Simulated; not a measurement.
# Ni2O4H4, r2SCAN +U: a self-consistent calculation at fixed positions

Program: an electronic-structure code (development build), plane waves with its own PAW datasets. The cell is a known structure type with other elements put in, at an estimated volume. It was generated, and needn't be a real material.

## Input

Lengths are in Å, energies in eV and positions fractional. Keys for the starting density, mixing and convergence are left out.

```yaml
crystal:
  lattice:
    - [6.1150421, 0.0, 0.0]
    - [-1.52876002, 2.64789292, 0.0]
    - [0.0, 0.0, 4.64164265]
  atoms:
    - { symbol: Ni, position: [0.0, 0.0, 0.0] }
    - { symbol: Ni, position: [0.5, 0.0, 0.0] }
    - { symbol: O, position: [0.16665, 0.6667, 0.7813] }
    - { symbol: O, position: [0.66665, 0.6667, 0.7813] }
    - { symbol: O, position: [0.33335, 0.3333, 0.2187] }
    - { symbol: O, position: [0.83335, 0.3333, 0.2187] }
    - { symbol: H, position: [0.1808, 0.6384, 0.5839] }
    - { symbol: H, position: [0.6808, 0.6384, 0.5839] }
    - { symbol: H, position: [0.3192, 0.3616, 0.4161] }
    - { symbol: H, position: [0.8192, 0.3616, 0.4161] }
kpoints:
  mp_grid: { grid: [4, 7, 4], shift: [0.0, 0.0, 0.5] }
magnetization:
  spin_polarized: true
scf:
  occupations: { method: fermi_dirac, width: 0.0122 }
hamiltonian:
  pseudopotentials: { kind: paw }
  xc: r2scan
  hubbard:
    projectors: all-electron-ortho-atomic
    sites: [{ species: Ni, l: d, u_eff: 4.52 }]
basis:
  ecutwfc: 500
```

## Result

- Free energy: -14027.7303 eV per cell, -1402.7730 eV per atom (its zero depends on the PAW datasets)
- Energy extrapolated to zero smearing: -14027.7303 eV per cell
- Valence electrons: 64
- k-points at the start of the run: 56 (the crystal's symmetry wasn't imposed)
- Spin: collinear
- Total spin moment of the cell: about 4.0 μB

Electrons near each atom are the smooth valence density's integral over a sphere (radii in Å: Ni 1.38, O 0.95, H 0.66). The spheres may overlap, only waves up to 11 Å⁻¹ are summed, and the values aren't ionic charges. The spin moments are the program's own, from other spheres that don't overlap.

| Atom | Electrons | Spin moment, μB |
|---|---|---|
| Ni 1 | 17.78 | 1.74 |
| Ni 2 | 17.78 | 1.74 |
| O 3 | 5.98 | 0.04 |
| O 4 | 5.98 | 0.04 |
| O 5 | 5.98 | 0.04 |
| O 6 | 5.98 | 0.04 |
| H 7 | 1.17 | 0.00 |
| H 8 | 1.17 | 0.00 |
| H 9 | 1.17 | 0.00 |
| H 10 | 1.17 | 0.00 |

Long-wave Fourier components of the smooth valence density, as the integral over the cell of the density times exp(-iG·r), in electrons:

| h k l | d, Å | Re | Im |
|---|---|---|---|
| 0 0 1 | 4.642 | 33.0 | 0.00 |
| 0 1 0 | 2.648 | 15.8 | 0.00 |
| 2 0 0 | 2.648 | 15.8 | 0.00 |
| 2 -1 0 | 2.648 | 16.7 | 0.00 |
| 0 0 2 | 2.321 | 10.2 | 0.00 |
| 0 1 1 | 2.300 | 9.71 | 0.00 |
| 0 1 -1 | 2.300 | 35.6 | 0.00 |
| 2 0 1 | 2.300 | 35.6 | 0.00 |
| 2 0 -1 | 2.300 | 9.71 | 0.00 |
| 2 -1 1 | 2.300 | 8.99 | 0.00 |
| 2 -1 -1 | 2.300 | 35.3 | 0.00 |
| 0 1 2 | 1.745 | 20.5 | 0.00 |
| 0 1 -2 | 1.745 | 25.3 | 0.00 |
| 2 0 2 | 1.745 | 25.3 | 0.00 |

This state isn't known to be the ground state.
